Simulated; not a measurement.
# Br2K2F8, PBEsol: a self-consistent calculation at fixed positions

Program: an electronic-structure code (development build), plane waves with its own PAW datasets. The cell is a known structure type with other elements put in, at an estimated volume, with no exact symmetry. It was generated, and needn't be a real material.

## Input

Lengths are in Å, energies in eV and positions fractional. Keys for the starting density, mixing and convergence are left out.

```yaml
crystal:
  lattice:
    - [0.00536428, 6.16614212, 0.0052304]
    - [6.15409187, 0.00536428, 0.00470192]
    - [3.07546906, 3.08101554, -5.57708998]
  atoms:
    - { symbol: Br, position: [0.525099, 0.985801, 0.005581] }
    - { symbol: Br, position: [0.999755, 0.511685, 0.996044] }
    - { symbol: K, position: [0.795218, 0.764905, 0.490037] }
    - { symbol: K, position: [0.241431, 0.261769, 0.512318] }
    - { symbol: F, position: [0.529646, 0.007395, 0.231517] }
    - { symbol: F, position: [0.023869, 0.201535, 0.271228] }
    - { symbol: F, position: [0.235375, 0.721379, 0.265249] }
    - { symbol: F, position: [0.711442, 0.558851, 0.267735] }
    - { symbol: F, position: [0.948024, 0.769843, 0.775241] }
    - { symbol: F, position: [0.452141, 0.95765, 0.789749] }
    - { symbol: F, position: [0.289374, 0.455798, 0.726207] }
    - { symbol: F, position: [0.751427, 0.250308, 0.751236] }
kpoints:
  mp_grid: { grid: [4, 4, 3], shift: [0.0, 0.0, 0.5] }
magnetization:
  spin_polarized: false
scf:
  occupations: { method: fermi_dirac, width: 0.0168 }
  lower_state_search: "off"
hamiltonian:
  pseudopotentials: { kind: paw }
  xc: pbesol
basis:
  ecutwfc: 420
```

## Result

- Free energy: -14904.4681 eV per cell, -1242.0390 eV per atom (its zero depends on the PAW datasets)
- Energy extrapolated to zero smearing: -14904.4681 eV per cell
- Valence electrons: 88
- k-points at the start of the run: 26
- Spin: not polarised

Electrons near each atom are the smooth valence density's integral over a sphere (radii in Å: Br 1.40, K 1.40, F 0.96). The spheres may overlap, only waves up to 11 Å⁻¹ are summed, and the values aren't ionic charges.

| Atom | Electrons |
|---|---|
| Br 1 | 7.72 |
| Br 2 | 6.10 |
| K 3 | 7.86 |
| K 4 | 7.85 |
| F 5 | 6.81 |
| F 6 | 6.60 |
| F 7 | 6.69 |
| F 8 | 6.57 |
| F 9 | 6.67 |
| F 10 | 6.72 |
| F 11 | 6.57 |
| F 12 | 6.74 |

Long-wave Fourier components of the smooth valence density, as its integral over the cell times exp(-iG·r), in electrons:

| h k l | d, Å | Re | Im |
|---|---|---|---|
| 0 0 1 | 5.582 | -4.17 | -0.23 |
| 1 0 0 | 5.401 | -0.14 | 0.78 |
| 1 0 1 | 5.394 | -3.58 | 1.52 |
| 0 1 0 | 5.393 | 2.19 | 2.89 |
| 0 1 1 | 5.386 | 7.40 | 1.53 |
| 1 1 1 | 4.360 | -16.5 | -1.88 |
| 1 -1 0 | 4.352 | -8.09 | 1.90 |
| 1 1 0 | 3.440 | -17.6 | 2.25 |
| 1 -1 -1 | 3.432 | -21.6 | -0.58 |
| 1 1 2 | 3.432 | -13.6 | 3.01 |
| 1 -1 1 | 3.432 | -17.7 | -1.25 |
| 1 0 -1 | 3.188 | -3.76 | 2.01 |
| 0 1 -1 | 3.187 | 0.35 | 2.47 |
| 1 0 2 | 3.184 | 0.99 | 2.13 |

This state isn't known to be the ground state.
